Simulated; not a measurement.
# CuP, r2SCAN: a self-consistent calculation at fixed positions

Program: an electronic-structure code (development build), plane waves with its own PAW datasets. The cell is a known structure type with other elements put in, at an estimated volume. It was generated, and needn't be a real material.

## Input

Lengths are in Å, energies in eV and positions fractional. Keys for the starting density, mixing and convergence are left out.

```yaml
crystal:
  lattice:
    - [0.0, 2.61889881, 2.61889881]
    - [2.61889881, 0.0, 2.61889881]
    - [2.61889881, 2.61889881, 0.0]
  atoms:
    - { symbol: Cu, position: [0.0, 0.0, 0.0], spin: 2.0 }
    - { symbol: P, position: [0.25, 0.25, 0.25] }
kpoints:
  mp_grid: { grid: [6, 6, 6], shift: [0.0, 0.0, 0.0] }
magnetization:
  spin_polarized: true
scf:
  occupations: { method: fermi_dirac, width: 0.0157 }
hamiltonian:
  pseudopotentials: { kind: paw }
  xc: r2scan
basis:
  ecutwfc: 500
```

## Result

- Free energy: -7389.8591 eV per cell, -3694.9295 eV per atom (its zero depends on the PAW datasets)
- Energy extrapolated to zero smearing: -7389.8582 eV per cell
- Valence electrons: 24
- k-points at the start of the run: 16
- Spin: collinear, with every site's spin moment under 0.01 μB

Electrons near each atom are the smooth valence density's integral over a sphere (radii in Å: Cu 1.40, P 1.39). The spheres may overlap, only waves up to 11 Å⁻¹ are summed, and the values aren't ionic charges.

| Atom | Electrons |
|---|---|
| Cu 1 | 19.02 |
| P 2 | 4.52 |

Long-wave Fourier components of the smooth valence density, as its integral over the cell times exp(-iG·r), in electrons:

| h k l | d, Å | Re | Im |
|---|---|---|---|
| 0 0 1 | 3.024 | 14.6 | -1.74 |
| 0 1 0 | 3.024 | 14.6 | -1.74 |
| 1 0 0 | 3.024 | 14.6 | -1.74 |
| 1 1 1 | 3.024 | 14.6 | 1.74 |
| 0 1 1 | 2.619 | 12.4 | 0.00 |
| 1 0 1 | 2.619 | 12.4 | 0.00 |
| 1 1 0 | 2.619 | 12.4 | 0.00 |
| 0 1 -1 | 1.852 | 10.8 | 0.00 |
| 1 0 -1 | 1.852 | 10.8 | 0.00 |
| 1 1 2 | 1.852 | 10.8 | 0.00 |
| 1 2 1 | 1.852 | 10.8 | 0.00 |
| 1 -1 0 | 1.852 | 10.8 | 0.00 |
| 2 1 1 | 1.852 | 10.8 | 0.00 |
| 0 1 2 | 1.579 | 9.06 | -0.17 |

This state isn't known to be the ground state.
